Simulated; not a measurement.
# Sc4Cu2, a composed functional: a self-consistent calculation at fixed positions

Program: an electronic-structure code (development build), plane waves with its own PAW datasets. The cell is a known structure type with other elements put in, at an estimated volume. It was generated, and needn't be a real material.

## Input

Lengths are in Å, energies in eV and positions fractional. Keys for the starting density, mixing and convergence are left out.

```yaml
crystal:
  lattice:
    - [0.0, 3.676709, 3.676709]
    - [3.676709, 0.0, 3.676709]
    - [3.676709, 3.676709, 0.0]
  atoms:
    - { symbol: Sc, position: [0.625, 0.625, 0.625] }
    - { symbol: Sc, position: [0.125, 0.625, 0.625] }
    - { symbol: Sc, position: [0.625, 0.625, 0.125] }
    - { symbol: Sc, position: [0.625, 0.125, 0.625] }
    - { symbol: Cu, position: [0.0, 0.0, 0.0] }
    - { symbol: Cu, position: [0.25, 0.25, 0.25] }
kpoints:
  mp_grid: { grid: [4, 4, 4], shift: [0.0, 0.0, 0.0] }
magnetization:
  spin_polarized: false
scf:
  occupations: { method: fermi_dirac }
  lower_state_search: "off"
hamiltonian:
  pseudopotentials: { kind: paw }
  xc: { exchange: pbe, correlation: lyp }
basis:
  ecutwfc: 420
```

## Result

- Free energy: -21793.4812 eV per cell, -3632.2469 eV per atom (its zero depends on the PAW datasets)
- Energy extrapolated to zero smearing: -21793.3670 eV per cell
- Valence electrons: 82
- k-points at the start of the run: 8
- Spin: not polarised

Electrons near each atom are the smooth valence density's integral over a sphere (radii in Å: Sc 1.40, Cu 1.40). The spheres may overlap, only waves up to 11 Å⁻¹ are summed, and the values aren't ionic charges.

| Atom | Electrons |
|---|---|
| Sc 1 | 10.12 |
| Sc 2 | 10.12 |
| Sc 3 | 10.12 |
| Sc 4 | 10.12 |
| Cu 5 | 18.41 |
| Cu 6 | 18.41 |

Long-wave Fourier components of the smooth valence density, as its integral over the cell times exp(-iG·r), in electrons:

| h k l | d, Å | Re | Im |
|---|---|---|---|
| 0 0 1 | 4.245 | 4.98 | -4.98 |
| 0 1 0 | 4.245 | 4.98 | -4.98 |
| 1 0 0 | 4.245 | 4.98 | -4.98 |
| 1 1 1 | 4.245 | 4.98 | 4.98 |
| 0 1 -1 | 2.600 | 27.3 | 0.00 |
| 1 0 -1 | 2.600 | 27.3 | 0.00 |
| 1 1 2 | 2.600 | 27.3 | 0.00 |
| 1 2 1 | 2.600 | 27.3 | 0.00 |
| 1 -1 0 | 2.600 | 27.3 | 0.00 |
| 2 1 1 | 2.600 | 27.3 | 0.00 |
| 0 1 2 | 2.217 | 18.8 | 18.8 |
| 0 2 1 | 2.217 | 18.8 | 18.8 |
| 1 0 2 | 2.217 | 18.8 | 18.8 |
| 1 1 -1 | 2.217 | 18.8 | -18.8 |

This state isn't known to be the ground state.
